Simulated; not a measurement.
# La3Zn, r2SCAN: a self-consistent calculation at fixed positions

Program: an electronic-structure code (development build), plane waves with its own PAW datasets. The cell is a known structure type with other elements put in, then strained and with its atoms displaced. It was generated, and needn't be a real material.

## Input

Lengths are in Å, energies in eV and positions fractional. Keys for the starting density, mixing and convergence are left out.

```yaml
crystal:
  lattice:
    - [4.990547, -0.012648, 0.010231]
    - [-0.012648, 4.979693, 0.031051]
    - [0.010231, 0.031051, 4.997254]
  atoms:
    - { symbol: La, position: [0.00569, 0.485708, 0.508691] }
    - { symbol: La, position: [0.493286, 0.994776, 0.477782] }
    - { symbol: La, position: [0.489, 0.493504, 0.993507] }
    - { symbol: Zn, position: [0.992433, 0.995775, 0.009811] }
kpoints:
  mp_grid: { grid: [4, 4, 4], shift: [0.5, 0.0, 0.0] }
magnetization:
  spin_polarized: false
scf:
  occupations: { method: cold, width: 0.1033 }
  lower_state_search: "off"
hamiltonian:
  pseudopotentials: { kind: paw }
  xc: r2scan
basis:
  ecutwfc: 500
```

## Result

- Free energy: -22119.9768 eV per cell, -5529.9942 eV per atom (its zero depends on the PAW datasets)
- Energy extrapolated to zero smearing: -22119.9766 eV per cell
- Valence electrons: 45
- k-points at the start of the run: 32
- Spin: not polarised

Electrons near each atom are the smooth valence density's integral over a sphere (radii in Å: La 1.40, Zn 1.40). The spheres may overlap, only waves up to 11 Å⁻¹ are summed, and the values aren't ionic charges.

| Atom | Electrons |
|---|---|
| La 1 | 8.30 |
| La 2 | 8.31 |
| La 3 | 8.30 |
| Zn 4 | 11.09 |

Long-wave Fourier components of the smooth valence density, as its integral over the cell times exp(-iG·r), in electrons:

| h k l | d, Å | Re | Im |
|---|---|---|---|
| 0 0 1 | 4.997 | 3.21 | -0.97 |
| 1 0 0 | 4.990 | 3.13 | -0.58 |
| 0 1 0 | 4.979 | 3.20 | -0.44 |
| 0 1 1 | 3.549 | 4.27 | -1.43 |
| 1 0 1 | 3.538 | 4.16 | 0.67 |
| 1 -1 0 | 3.534 | 4.23 | 0.92 |
| 1 0 -1 | 3.524 | 4.13 | 0.30 |
| 1 1 0 | 3.516 | 4.17 | 0.59 |
| 0 1 -1 | 3.505 | 4.18 | 2.05 |
| 1 -1 -1 | 2.893 | 19.2 | -0.11 |
| 1 1 1 | 2.891 | 19.1 | 1.43 |
| 1 -1 1 | 2.877 | 19.0 | -0.19 |
| 1 1 -1 | 2.860 | 18.8 | 1.50 |
| 0 0 2 | 2.498 | 15.5 | -0.27 |

This state isn't known to be the ground state.
